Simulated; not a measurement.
# Er2Cs2Se6Zn2S, PBE: a self-consistent calculation at fixed positions

Program: an electronic-structure code (development build), plane waves with its own PAW datasets. The cell is a crystal's, with a point defect. It was generated, and needn't be a real material.

## Input

Lengths are in Å, energies in eV and positions fractional. Keys for the starting density, mixing and convergence are left out.

```yaml
crystal:
  lattice:
    - [4.104653, 0.00177, 0.097075]
    - [2.048926, -8.031521, 0.182772]
    - [-0.256033, 0.184299, -10.756105]
  atoms:
    - { symbol: Er, position: [0.98816, 0.979568, 0.01401] }
    - { symbol: Er, position: [0.98701, 0.978923, 0.502797] }
    - { symbol: Cs, position: [0.811055, 0.50674, 0.752842] }
    - { symbol: Cs, position: [0.194805, 0.47838, 0.232757] }
    - { symbol: Se, position: [0.349742, 0.226666, 0.9366] }
    - { symbol: Se, position: [0.600537, 0.771008, 0.438948] }
    - { symbol: Se, position: [0.568843, 0.754301, 0.051365] }
    - { symbol: Se, position: [0.416706, 0.246875, 0.556239] }
    - { symbol: Se, position: [0.980921, 0.89581, 0.758641] }
    - { symbol: Se, position: [0.871359, 0.139598, 0.238287] }
    - { symbol: Zn, position: [0.454811, 0.069672, 0.749051] }
    - { symbol: Zn, position: [0.543742, 0.929232, 0.242816] }
    - { symbol: S, position: [0.170525, 0.683134, 0.021619] }
kpoints:
  mp_grid: { grid: [5, 3, 2], shift: [0.5, 0.0, 0.5] }
magnetization:
  spin_polarized: false
scf:
  occupations: { method: fermi_dirac }
  lower_state_search: "off"
hamiltonian:
  pseudopotentials: { kind: paw }
  xc: pbe
basis:
  ecutwfc: 420
```

## Result

- Free energy: -75879.1526 eV per cell, -5836.8579 eV per atom (its zero depends on the PAW datasets)
- Energy extrapolated to zero smearing: -75878.5584 eV per cell
- Valence electrons: 188
- k-points at the start of the run: 15
- Spin: not polarised

Electrons near each atom are the smooth valence density's integral over a sphere (radii in Å: Er 1.40, Cs 1.40, Se 1.40, Zn 1.40, S 1.32). The spheres may overlap, only waves up to 11 Å⁻¹ are summed, and the values aren't ionic charges.

| Atom | Electrons |
|---|---|
| Er 1 | 20.25 |
| Er 2 | 19.97 |
| Cs 3 | 6.69 |
| Cs 4 | 6.74 |
| Se 5 | 15.07 |
| Se 6 | 15.12 |
| Se 7 | 15.82 |
| Se 8 | 14.98 |
| Se 9 | 15.19 |
| Se 10 | 15.08 |
| Zn 11 | 11.45 |
| Zn 12 | 11.28 |
| S 13 | 6.11 |

Long-wave Fourier components of the smooth valence density, as its integral over the cell times exp(-iG·r), in electrons:

| h k l | d, Å | Re | Im |
|---|---|---|---|
| 0 0 1 | 10.742 | 8.93 | -1.43 |
| 0 1 0 | 8.029 | 70.2 | 6.94 |
| 0 1 -1 | 6.538 | -10.5 | 3.73 |
| 0 1 1 | 6.329 | 8.63 | 6.10 |
| 0 0 2 | 5.371 | 22.8 | -5.54 |
| 0 1 -2 | 4.536 | 11.1 | 12.5 |
| 0 1 2 | 4.396 | 8.41 | 10.1 |
| 0 2 0 | 4.014 | 2.43 | 6.49 |
| 1 0 0 | 3.976 | 1.71 | 5.98 |
| 1 1 0 | 3.972 | 1.85 | 14.2 |
| 0 2 -1 | 3.803 | 3.89 | -12.2 |
| 1 1 -1 | 3.793 | 18.6 | 2.83 |
| 1 0 -1 | 3.775 | -9.63 | -11.5 |
| 0 2 1 | 3.719 | -6.75 | -3.32 |

This state isn't known to be the ground state.
